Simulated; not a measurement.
# Mo4In6Li4, r2SCAN: a self-consistent calculation at fixed positions

Program: an electronic-structure code (development build), plane waves with its own PAW datasets. The cell is a known structure type with other elements put in, then strained and with its atoms displaced. It was generated, and needn't be a real material.

## Input

Lengths are in Å, energies in eV and positions fractional. Keys for the starting density, mixing and convergence are left out.

```yaml
crystal:
  lattice:
    - [4.309204, -0.034093, -0.00312]
    - [2.226523, -8.98381, 0.069982]
    - [0.004862, 0.052842, -6.649783]
  atoms:
    - { symbol: Mo, position: [0.444898, 0.103229, 0.744568] }
    - { symbol: Mo, position: [0.566453, 0.88931, 0.260833] }
    - { symbol: Mo, position: [0.662473, 0.672818, 0.740075] }
    - { symbol: Mo, position: [0.333543, 0.31324, 0.266803] }
    - { symbol: In, position: [0.058719, 0.882813, 0.936431] }
    - { symbol: In, position: [0.952764, 0.110439, 0.432448] }
    - { symbol: In, position: [0.929832, 0.122979, 0.071693] }
    - { symbol: In, position: [0.082397, 0.8748, 0.568089] }
    - { symbol: In, position: [0.258209, 0.438214, 0.75105] }
    - { symbol: In, position: [0.744272, 0.554587, 0.249611] }
    - { symbol: Li, position: [0.184666, 0.619933, 0.424442] }
    - { symbol: Li, position: [0.831184, 0.37166, 0.945225] }
    - { symbol: Li, position: [0.797774, 0.382519, 0.561938] }
    - { symbol: Li, position: [0.199161, 0.620865, 0.049918] }
kpoints:
  mp_grid: { grid: [4, 2, 3], shift: [0.0, 0.5, 0.0] }
magnetization:
  spin_polarized: false
scf:
  occupations: { method: cold, width: 0.0548 }
  lower_state_search: "off"
hamiltonian:
  pseudopotentials: { kind: paw }
  xc: r2scan
basis:
  ecutwfc: 500
```

## Result

- Free energy: -54350.9882 eV per cell, -3882.2134 eV per atom (its zero depends on the PAW datasets)
- Energy extrapolated to zero smearing: -54350.9874 eV per cell
- Valence electrons: 146
- k-points at the start of the run: 12
- Spin: not polarised

Electrons near each atom are the smooth valence density's integral over a sphere (radii in Å: Mo 1.40, In 1.40, Li 1.40). The spheres may overlap, only waves up to 11 Å⁻¹ are summed, and the values aren't ionic charges.

| Atom | Electrons |
|---|---|
| Mo 1 | 12.23 |
| Mo 2 | 12.24 |
| Mo 3 | 12.25 |
| Mo 4 | 12.26 |
| In 5 | 11.88 |
| In 6 | 11.95 |
| In 7 | 11.92 |
| In 8 | 11.93 |
| In 9 | 11.61 |
| In 10 | 11.61 |
| Li 11 | 3.16 |
| Li 12 | 3.14 |
| Li 13 | 3.14 |
| Li 14 | 3.09 |

Long-wave Fourier components of the smooth valence density, as its integral over the cell times exp(-iG·r), in electrons:

| h k l | d, Å | Re | Im |
|---|---|---|---|
| 0 1 0 | 8.965 | 14.0 | -0.08 |
| 0 0 1 | 6.649 | -3.00 | -0.55 |
| 0 1 -1 | 5.382 | 7.72 | 0.21 |
| 0 1 1 | 5.300 | -8.49 | -1.38 |
| 0 2 0 | 4.482 | 9.57 | -0.16 |
| 1 1 0 | 4.205 | 2.64 | -1.38 |
| 1 0 0 | 4.174 | 8.52 | -0.85 |
| 0 2 -1 | 3.745 | -2.52 | -1.65 |
| 0 2 1 | 3.690 | 2.72 | 0.50 |
| 1 1 -1 | 3.557 | 10.3 | 0.70 |
| 1 1 1 | 3.550 | -6.96 | 1.38 |
| 1 0 1 | 3.544 | 13.4 | 0.72 |
| 1 0 -1 | 3.527 | -9.36 | 3.05 |
| 1 2 0 | 3.522 | 26.7 | 1.97 |

This state isn't known to be the ground state.
